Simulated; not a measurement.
# CuS2, a composed functional: a self-consistent calculation at fixed positions

Program: an electronic-structure code (development build), plane waves with its own PAW datasets. The cell is a known structure type with other elements put in, at an estimated volume. It was generated, and needn't be a real material.

## Input

Lengths are in Å, energies in eV and positions fractional. Keys for the starting density, mixing and convergence are left out.

```yaml
crystal:
  lattice:
    - [1.68678075, 2.9215893, 0.0]
    - [-1.68678075, 2.9215893, 0.0]
    - [0.0, 0.0, 5.45259377]
  atoms:
    - { symbol: Cu, position: [0.0, 0.0, 0.0], spin: 1.0 }
    - { symbol: S, position: [0.66667, 0.66666, 0.75] }
    - { symbol: S, position: [0.33333, 0.33334, 0.25] }
kpoints:
  mp_grid: { grid: [6, 6, 4], shift: [0, 0, 0] }
magnetization:
  spin_polarized: true
scf:
  occupations: { method: fermi_dirac }
hamiltonian:
  pseudopotentials: { kind: paw }
  xc: { preset: r2scan0, exx: 0.335 }
basis:
  ecutwfc: 500
```

## Result

- Free energy: -8437.6011 eV per cell, -2812.5337 eV per atom (its zero depends on the PAW datasets)
- Energy extrapolated to zero smearing: -8437.5972 eV per cell
- Valence electrons: 31
- k-points at the start of the run: 24
- Spin: collinear
- Total spin moment of the cell: about 2.1 μB

Electrons near each atom are the smooth valence density's integral over a sphere (radii in Å: Cu 1.40, S 1.32). The spheres may overlap, only waves up to 11 Å⁻¹ are summed, and the values aren't ionic charges. The spin moments are the program's own, from other spheres that don't overlap.

| Atom | Electrons | Spin moment, μB |
|---|---|---|
| Cu 1 | 18.75 | 0.54 |
| S 2 | 5.14 | 0.58 |
| S 3 | 5.14 | 0.58 |

Long-wave Fourier components of the smooth valence density, as the integral over the cell of the density times exp(-iG·r), in electrons:

| h k l | d, Å | Re | Im |
|---|---|---|---|
| 0 0 1 | 5.453 | 17.3 | 0.00 |
| 1 0 0 | 2.922 | 11.9 | 0.00 |
| 0 1 0 | 2.922 | 11.9 | 0.00 |
| 1 1 0 | 2.922 | 11.9 | 0.00 |
| 0 0 2 | 2.726 | 9.70 | 0.00 |
| 1 0 1 | 2.575 | 10.2 | 0.00 |
| 1 0 -1 | 2.575 | 16.6 | 0.00 |
| 0 1 1 | 2.575 | 10.2 | 0.00 |
| 0 1 -1 | 2.575 | 16.6 | 0.00 |
| 1 1 1 | 2.575 | 16.6 | 0.00 |
| 1 1 -1 | 2.575 | 10.2 | 0.00 |
| 0 1 2 | 1.993 | 12.1 | 0.00 |
| 0 1 -2 | 1.993 | 12.1 | 0.00 |
| 1 0 2 | 1.993 | 12.1 | 0.00 |

This state isn't known to be the ground state.
